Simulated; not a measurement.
# Mn4N2, HSE06: a self-consistent calculation at fixed positions

Program: an electronic-structure code (development build), plane waves with its own PAW datasets. The cell is a known structure type with other elements put in, at an estimated volume. It was generated, and needn't be a real material.

## Input

Lengths are in Å, energies in eV and positions fractional. Keys for the starting density, mixing and convergence are left out.

```yaml
crystal:
  lattice:
    - [3.030028, 0.0, 0.0]
    - [0.0, 4.89052, 0.0]
    - [0.0, 0.0, 4.613055]
  atoms:
    - { symbol: Mn, position: [0.0, 0.325, 0.261], spin: 4.5 }
    - { symbol: Mn, position: [0.5, 0.175, 0.761], spin: -4.5 }
    - { symbol: Mn, position: [0.0, 0.675, 0.739], spin: 4.5 }
    - { symbol: Mn, position: [0.5, 0.825, 0.239], spin: -4.5 }
    - { symbol: "N", position: [0.0, 0.0, 0.0] }
    - { symbol: "N", position: [0.5, 0.5, 0.5] }
kpoints:
  mp_grid: { grid: [6, 4, 4], shift: [0, 0, 0] }
magnetization:
  spin_polarized: true
scf:
  occupations: { method: fermi_dirac, width: 0.0464 }
hamiltonian:
  pseudopotentials: { kind: paw }
  xc: hse06
basis:
  ecutwfc: 420
```

## Result

- Free energy: -16361.4478 eV per cell, -2726.9080 eV per atom (its zero depends on the PAW datasets)
- Energy extrapolated to zero smearing: -16361.4429 eV per cell
- Valence electrons: 70
- k-points at the start of the run: 40
- Spin: collinear
- Total spin moment of the cell: about 0.0 μB

Electrons near each atom are the smooth valence density's integral over a sphere (radii in Å: Mn 1.40, N 1.02). The spheres may overlap, only waves up to 11 Å⁻¹ are summed, and the values aren't ionic charges. The spin moments are the program's own, from other spheres that don't overlap.

| Atom | Electrons | Spin moment, μB |
|---|---|---|
| Mn 1 | 14.70 | 3.52 |
| Mn 2 | 14.70 | -3.52 |
| Mn 3 | 14.70 | 3.52 |
| Mn 4 | 14.70 | -3.52 |
| N 5 | 5.09 | -0.01 |
| N 6 | 5.09 | 0.01 |

Long-wave Fourier components of the smooth valence density, as the integral over the cell of the density times exp(-iG·r), in electrons:

| h k l | d, Å | Re | Im |
|---|---|---|---|
| 0 1 1 | 3.356 | 8.72 | 0.00 |
| 0 1 -1 | 3.356 | 8.72 | 0.00 |
| 1 1 0 | 2.576 | -11.0 | 0.00 |
| 1 -1 0 | 2.576 | -11.0 | 0.00 |
| 1 0 1 | 2.533 | 3.33 | 0.00 |
| 1 0 -1 | 2.533 | 3.33 | 0.00 |
| 0 2 0 | 2.445 | -15.4 | 0.00 |
| 0 0 2 | 2.307 | -28.6 | 0.00 |
| 1 1 1 | 2.249 | -29.9 | 0.00 |
| 1 1 -1 | 2.249 | 29.9 | 0.00 |
| 1 -1 1 | 2.249 | 29.9 | 0.00 |
| 1 -1 -1 | 2.249 | -29.9 | 0.00 |
| 0 2 1 | 2.160 | 26.1 | 0.00 |
| 0 2 -1 | 2.160 | -26.1 | 0.00 |

This state isn't known to be the ground state.
